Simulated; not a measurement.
# Sb4Nb2, PBE with spin-orbit coupling: a self-consistent calculation at fixed positions

Program: an electronic-structure code (development build), plane waves with its own PAW datasets. The cell matches entry 2310580 of the Crystallography Open Database, at 0.977 times its volume per atom.

## Input

Lengths are in Å, energies in eV and positions fractional. Keys for the starting density, mixing and convergence are left out.

```yaml
crystal:
  lattice:
    - [5.07933685, 1.80170363, 0.0]
    - [5.07933685, -1.80170363, 0.0]
    - [4.14255414, 0.0, -7.15491491]
  atoms:
    - { symbol: Sb, position: [0.142, 0.142, 0.973] }
    - { symbol: Sb, position: [0.858, 0.858, 0.027] }
    - { symbol: Nb, position: [0.843, 0.843, 0.696], spin: 1, spin_axis: [0.50106, 0.0, -0.86541] }
    - { symbol: Nb, position: [0.157, 0.157, 0.304], spin: 1, spin_axis: [0.50106, 0.0, -0.86541] }
    - { symbol: Sb, position: [0.596, 0.596, 0.607] }
    - { symbol: Sb, position: [0.404, 0.404, 0.393] }
kpoints:
  mp_grid: { grid: [5, 5, 3], shift: [0.0, 0.0, 0.5] }
magnetization:
  noncollinear: true
  spin_orbit: true
scf:
  occupations: { method: fermi_dirac, width: 0.0858 }
hamiltonian:
  pseudopotentials: { kind: paw_fr }
  xc: pbe
basis:
  ecutwfc: 420
```

## Result

- Free energy: -35055.5690 eV per cell, -5842.5948 eV per atom (its zero depends on the PAW datasets)
- Energy extrapolated to zero smearing: -35055.5576 eV per cell
- Valence electrons: 86
- k-points at the start of the run: 24
- Spin: spinor wavefunctions, with every site's spin moment under 0.01 μB

Electrons near each atom are the smooth valence density's integral over a sphere (radii in Å: Sb 1.40, Nb 1.40). The spheres may overlap, only waves up to 11 Å⁻¹ are summed, and the values aren't ionic charges.

| Atom | Electrons |
|---|---|
| Sb 1 | 13.33 |
| Sb 2 | 13.33 |
| Nb 3 | 11.39 |
| Nb 4 | 11.39 |
| Sb 5 | 13.26 |
| Sb 6 | 13.26 |

Long-wave Fourier components of the smooth valence density, as its integral over the cell times exp(-iG·r), in electrons:

| h k l | d, Å | Re | Im |
|---|---|---|---|
| 0 0 1 | 7.155 | -2.16 | 0.00 |
| 1 1 1 | 5.036 | -8.65 | 0.00 |
| 1 1 0 | 4.396 | -4.08 | 0.00 |
| 1 1 2 | 3.888 | 0.21 | 0.00 |
| 0 0 2 | 3.578 | 11.0 | 0.00 |
| 0 1 0 | 3.334 | 4.55 | 0.00 |
| 1 0 0 | 3.334 | 4.55 | 0.00 |
| 0 1 1 | 3.269 | 5.36 | 0.00 |
| 1 0 1 | 3.269 | 5.36 | 0.00 |
| 1 1 -1 | 3.114 | -8.58 | 0.00 |
| 0 1 -1 | 2.824 | 32.7 | 0.00 |
| 1 0 -1 | 2.824 | 32.7 | 0.00 |
| 1 1 3 | 2.753 | 23.0 | 0.00 |
| 0 1 2 | 2.709 | 20.9 | 0.00 |

This state isn't known to be the ground state.
